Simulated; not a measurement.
# HI2O2, r2SCAN: a self-consistent calculation at fixed positions

Program: an electronic-structure code (development build), plane waves with its own PAW datasets. The cell is a known structure type with other elements put in, then strained and with its atoms displaced. It was generated, and needn't be a real material.

## Input

Lengths are in Å, energies in eV and positions fractional. Keys for the starting density, mixing and convergence are left out.

```yaml
crystal:
  lattice:
    - [0.008746, 3.933723, -0.065044]
    - [3.595839, 0.008396, 0.142042]
    - [1.487237, 2.109548, -8.179282]
  atoms:
    - { symbol: H, position: [0.006147, 0.983832, 0.991969] }
    - { symbol: I, position: [0.123873, 0.224344, 0.687617] }
    - { symbol: I, position: [0.820759, 0.839404, 0.306804] }
    - { symbol: O, position: [0.490696, 0.028445, 0.007802] }
    - { symbol: O, position: [0.999376, 0.473948, 0.987429] }
kpoints:
  mp_grid: { grid: [5, 5, 3], shift: [0.0, 0.5, 0.0] }
magnetization:
  spin_polarized: false
scf:
  occupations: { method: fermi_dirac, width: 0.1468 }
  lower_state_search: "off"
hamiltonian:
  pseudopotentials: { kind: paw }
  xc: r2scan
basis:
  ecutwfc: 500
```

## Result

- Free energy: -16196.6409 eV per cell, -3239.3282 eV per atom (its zero depends on the PAW datasets)
- Energy extrapolated to zero smearing: -16196.3442 eV per cell
- Valence electrons: 47
- k-points at the start of the run: 38
- Spin: not polarised

Electrons near each atom are the smooth valence density's integral over a sphere (radii in Å: H 0.66, I 1.40, O 0.95). The spheres may overlap, only waves up to 11 Å⁻¹ are summed, and the values aren't ionic charges.

| Atom | Electrons |
|---|---|
| H 1 | 0.35 |
| I 2 | 14.79 |
| I 3 | 14.80 |
| O 4 | 5.16 |
| O 5 | 5.20 |

Long-wave Fourier components of the smooth valence density, as its integral over the cell times exp(-iG·r), in electrons:

| h k l | d, Å | Re | Im |
|---|---|---|---|
| 0 0 1 | 8.195 | 1.06 | 0.01 |
| 0 0 2 | 4.098 | -7.51 | -0.29 |
| 1 0 1 | 3.853 | 13.3 | 2.81 |
| 1 0 0 | 3.795 | 14.0 | 2.11 |
| 0 1 0 | 3.563 | 8.41 | -3.13 |
| 0 1 1 | 3.449 | 16.8 | -5.12 |
| 1 0 2 | 3.244 | -20.0 | -3.37 |
| 1 0 -1 | 3.142 | -19.5 | -4.00 |
| 0 1 -1 | 3.112 | -19.7 | 3.54 |
| 0 1 2 | 2.897 | -16.9 | 0.52 |
| 0 0 3 | 2.732 | 24.9 | 1.27 |
| 1 1 1 | 2.659 | 10.2 | -0.42 |
| 1 -1 0 | 2.642 | 8.74 | 5.94 |
| 1 -1 1 | 2.575 | -16.6 | -4.38 |

This state isn't known to be the ground state.
